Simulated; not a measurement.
# Sc3AlSi4, PBE: a self-consistent calculation at fixed positions

Program: an electronic-structure code (development build), plane waves with its own PAW datasets. The cell is a known structure type with other elements put in, then strained and with its atoms displaced. It was generated, and needn't be a real material.

## Input

Lengths are in Å, energies in eV and positions fractional. Keys for the starting density, mixing and convergence are left out.

```yaml
crystal:
  lattice:
    - [3.565665, 0.032329, 0.003904]
    - [0.086897, 9.53684, 0.195309]
    - [0.003877, 0.072174, 3.551096]
  atoms:
    - { symbol: Sc, position: [0.025195, 0.309505, 0.994416] }
    - { symbol: Sc, position: [0.011497, 0.678117, 0.946002] }
    - { symbol: Al, position: [0.509152, 0.516489, 0.498496] }
    - { symbol: Si, position: [0.439793, 0.203808, 0.506857] }
    - { symbol: Si, position: [0.49945, 0.781305, 0.514867] }
    - { symbol: Si, position: [0.982026, 0.096281, 0.522589] }
    - { symbol: Si, position: [0.039984, 0.88611, 0.534711] }
    - { symbol: Sc, position: [0.50787, 0.014311, 0.956993] }
kpoints:
  mp_grid: { grid: [5, 2, 5], shift: [0.5, 0.0, 0.0] }
magnetization:
  spin_polarized: false
scf:
  occupations: { method: fermi_dirac }
  lower_state_search: "off"
hamiltonian:
  pseudopotentials: { kind: paw }
  xc: pbe
basis:
  ecutwfc: 420
```

## Result

- Free energy: -9486.2669 eV per cell, -1185.7834 eV per atom (its zero depends on the PAW datasets)
- Energy extrapolated to zero smearing: -9486.2050 eV per cell
- Valence electrons: 52
- k-points at the start of the run: 26
- Spin: not polarised

Electrons near each atom are the smooth valence density's integral over a sphere (radii in Å: Sc 1.40, Al 1.40, Si 1.40). The spheres may overlap, only waves up to 11 Å⁻¹ are summed, and the values aren't ionic charges.

| Atom | Electrons |
|---|---|
| Sc 1 | 9.81 |
| Sc 2 | 9.96 |
| Al 3 | 2.03 |
| Si 4 | 4.40 |
| Si 5 | 4.34 |
| Si 6 | 4.77 |
| Si 7 | 4.69 |
| Sc 8 | 10.25 |

Long-wave Fourier components of the smooth valence density, as its integral over the cell times exp(-iG·r), in electrons:

| h k l | d, Å | Re | Im |
|---|---|---|---|
| 0 1 0 | 9.530 | 6.77 | -0.59 |
| 0 2 0 | 4.765 | -4.77 | -3.15 |
| 1 0 0 | 3.565 | 6.25 | -2.25 |
| 0 0 1 | 3.549 | 13.6 | 5.58 |
| 0 1 1 | 3.371 | -2.92 | -0.11 |
| 1 1 0 | 3.359 | -10.9 | 0.96 |
| 1 -1 0 | 3.320 | -9.34 | 0.20 |
| 0 1 -1 | 3.282 | 0.98 | -2.61 |
| 0 3 0 | 3.177 | 15.5 | -0.57 |
| 0 2 1 | 2.903 | 0.30 | -1.12 |
| 1 2 0 | 2.880 | -12.0 | 2.39 |
| 1 -2 0 | 2.830 | -12.9 | 1.00 |
| 0 2 -1 | 2.792 | -3.04 | -1.37 |
| 1 0 1 | 2.517 | 5.28 | 0.11 |

This state isn't known to be the ground state.
